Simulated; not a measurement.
# Cu4Sn2S6, a composed functional: a self-consistent calculation at fixed positions

Program: an electronic-structure code (development build), plane waves with its own PAW datasets. The cell is strained, with displaced atoms. It was generated, and needn't be a real material.

## Input

Lengths are in Å, energies in eV and positions fractional. Keys for the starting density, mixing and convergence are left out.

```yaml
crystal:
  lattice:
    - [3.252882, 5.682473, -0.007883]
    - [3.310026, -5.715475, 0.001037]
    - [2.199415, -0.006171, -6.260656]
  atoms:
    - { symbol: Cu, position: [0.086068, 0.913661, 0.973994] }
    - { symbol: Cu, position: [0.945426, 0.107889, 0.460196] }
    - { symbol: Cu, position: [0.780625, 0.270225, 0.966557] }
    - { symbol: Cu, position: [0.26086, 0.759311, 0.45704] }
    - { symbol: Sn, position: [0.416965, 0.587579, 0.96982] }
    - { symbol: Sn, position: [0.604767, 0.441792, 0.454412] }
    - { symbol: S, position: [0.81643, 0.002127, 0.856939] }
    - { symbol: S, position: [0.997719, 0.816284, 0.345227] }
    - { symbol: S, position: [0.651444, 0.122759, 0.343439] }
    - { symbol: S, position: [0.110169, 0.649329, 0.843772] }
    - { symbol: S, position: [0.45675, 0.279814, 0.864419] }
    - { symbol: S, position: [0.274743, 0.446534, 0.371471] }
kpoints:
  mp_grid: { grid: [4, 4, 3], shift: [0.5, 0.0, 0.5] }
magnetization:
  spin_polarized: false
scf:
  occupations: { method: fermi_dirac, width: 0.0211 }
  lower_state_search: "off"
hamiltonian:
  pseudopotentials: { kind: paw }
  xc:
    exchange: { pbe: { weight: 1.0, kappa: 0.528, mu: 0.1994 } }
    correlation: pbesol
basis:
  ecutwfc: 420
```

## Result

- Free energy: -43882.7782 eV per cell, -3656.8982 eV per atom (its zero depends on the PAW datasets)
- Energy extrapolated to zero smearing: -43882.7782 eV per cell
- Valence electrons: 140
- k-points at the start of the run: 24
- Spin: not polarised

Electrons near each atom are the smooth valence density's integral over a sphere (radii in Å: Cu 1.40, Sn 1.40, S 1.32). The spheres may overlap, only waves up to 11 Å⁻¹ are summed, and the values aren't ionic charges.

| Atom | Electrons |
|---|---|
| Cu 1 | 18.93 |
| Cu 2 | 18.95 |
| Cu 3 | 18.97 |
| Cu 4 | 18.84 |
| Sn 5 | 12.34 |
| Sn 6 | 12.42 |
| S 7 | 5.46 |
| S 8 | 5.52 |
| S 9 | 5.42 |
| S 10 | 5.52 |
| S 11 | 5.44 |
| S 12 | 5.65 |

Long-wave Fourier components of the smooth valence density, as its integral over the cell times exp(-iG·r), in electrons:

| h k l | d, Å | Re | Im |
|---|---|---|---|
| 0 0 1 | 6.258 | 1.01 | -3.69 |
| 1 -1 0 | 5.699 | -7.23 | 0.72 |
| 0 1 0 | 5.462 | 8.80 | -1.27 |
| 1 0 0 | 5.417 | 16.8 | -2.70 |
| 0 1 1 | 4.884 | 1.80 | -5.87 |
| 1 0 1 | 4.856 | -0.46 | 7.95 |
| 1 -1 1 | 4.217 | 0.93 | -11.8 |
| 1 -1 -1 | 4.210 | -3.49 | -10.6 |
| 0 1 -1 | 3.623 | -2.05 | -4.28 |
| 1 0 -1 | 3.608 | 4.05 | 7.93 |
| 1 -2 0 | 3.252 | -5.67 | 1.22 |
| 1 1 1 | 3.234 | 0.00 | 1.46 |
| 2 -1 0 | 3.224 | -0.96 | -1.41 |
| 0 1 2 | 3.140 | 8.43 | 2.59 |

This state isn't known to be the ground state.
